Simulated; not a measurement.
# F9As2, PBE: a self-consistent calculation at fixed positions

Program: an electronic-structure code (development build), plane waves with its own PAW datasets. The cell is a crystal's, with a point defect. It was generated, and needn't be a real material.

## Input

Lengths are in Å, energies in eV and positions fractional. Keys for the starting density, mixing and convergence are left out.

```yaml
crystal:
  lattice:
    - [2.89073, 5.033253, 0.124234]
    - [-2.865923, 5.018931, 0.085367]
    - [0.043197, 0.134497, 6.285092]
  atoms:
    - { symbol: F, position: [0.352419, 0.310223, 0.990381] }
    - { symbol: F, position: [0.709921, 0.669231, 0.497861] }
    - { symbol: F, position: [0.658737, 0.683556, 0.016215] }
    - { symbol: F, position: [0.138992, 0.196068, 0.253593] }
    - { symbol: F, position: [0.842407, 0.32803, 0.742189] }
    - { symbol: F, position: [0.655524, 0.179764, 0.231157] }
    - { symbol: F, position: [0.803724, 0.861113, 0.718761] }
    - { symbol: F, position: [0.175472, 0.674894, 0.234735] }
    - { symbol: F, position: [0.329684, 0.837443, 0.762788] }
    - { symbol: As, position: [0.289724, 0.373075, 0.247144] }
    - { symbol: As, position: [0.675345, 0.666276, 0.739066] }
kpoints:
  mp_grid: { grid: [4, 4, 3], shift: [0.0, 0.0, 0.0] }
magnetization:
  spin_polarized: false
scf:
  occupations: { method: fermi_dirac }
  lower_state_search: "off"
hamiltonian:
  pseudopotentials: { kind: paw }
  xc: pbe
basis:
  ecutwfc: 420
```

## Result

- Free energy: -16980.3455 eV per cell, -1543.6678 eV per atom (its zero depends on the PAW datasets)
- Energy extrapolated to zero smearing: -16980.2877 eV per cell
- Valence electrons: 93
- k-points at the start of the run: 26
- Spin: not polarised

Electrons near each atom are the smooth valence density's integral over a sphere (radii in Å: F 0.96, As 1.40). The spheres may overlap, only waves up to 11 Å⁻¹ are summed, and the values aren't ionic charges.

| Atom | Electrons |
|---|---|
| F 1 | 6.84 |
| F 2 | 7.00 |
| F 3 | 6.73 |
| F 4 | 6.78 |
| F 5 | 6.75 |
| F 6 | 6.67 |
| F 7 | 6.83 |
| F 8 | 6.94 |
| F 9 | 6.72 |
| As 10 | 17.65 |
| As 11 | 18.43 |

Long-wave Fourier components of the smooth valence density, as its integral over the cell times exp(-iG·r), in electrons:

| h k l | d, Å | Re | Im |
|---|---|---|---|
| 0 0 1 | 6.280 | 6.21 | -0.59 |
| 1 1 0 | 5.023 | -17.7 | -4.54 |
| 1 0 0 | 5.004 | -11.6 | 6.03 |
| 0 1 0 | 4.985 | -16.2 | 5.72 |
| 1 1 1 | 4.006 | 28.2 | 4.43 |
| 1 0 1 | 3.978 | -36.5 | -11.0 |
| 0 1 1 | 3.922 | -28.8 | -1.74 |
| 0 1 -1 | 3.887 | 25.0 | -11.0 |
| 1 0 -1 | 3.853 | 23.8 | -5.15 |
| 1 1 -1 | 3.844 | -28.3 | 5.74 |
| 0 0 2 | 3.140 | -35.7 | -5.74 |
| 2 1 0 | 2.900 | 23.3 | -5.19 |
| 1 2 0 | 2.889 | 24.0 | -2.08 |
| 1 -1 0 | 2.878 | 22.1 | 5.51 |

This state isn't known to be the ground state.
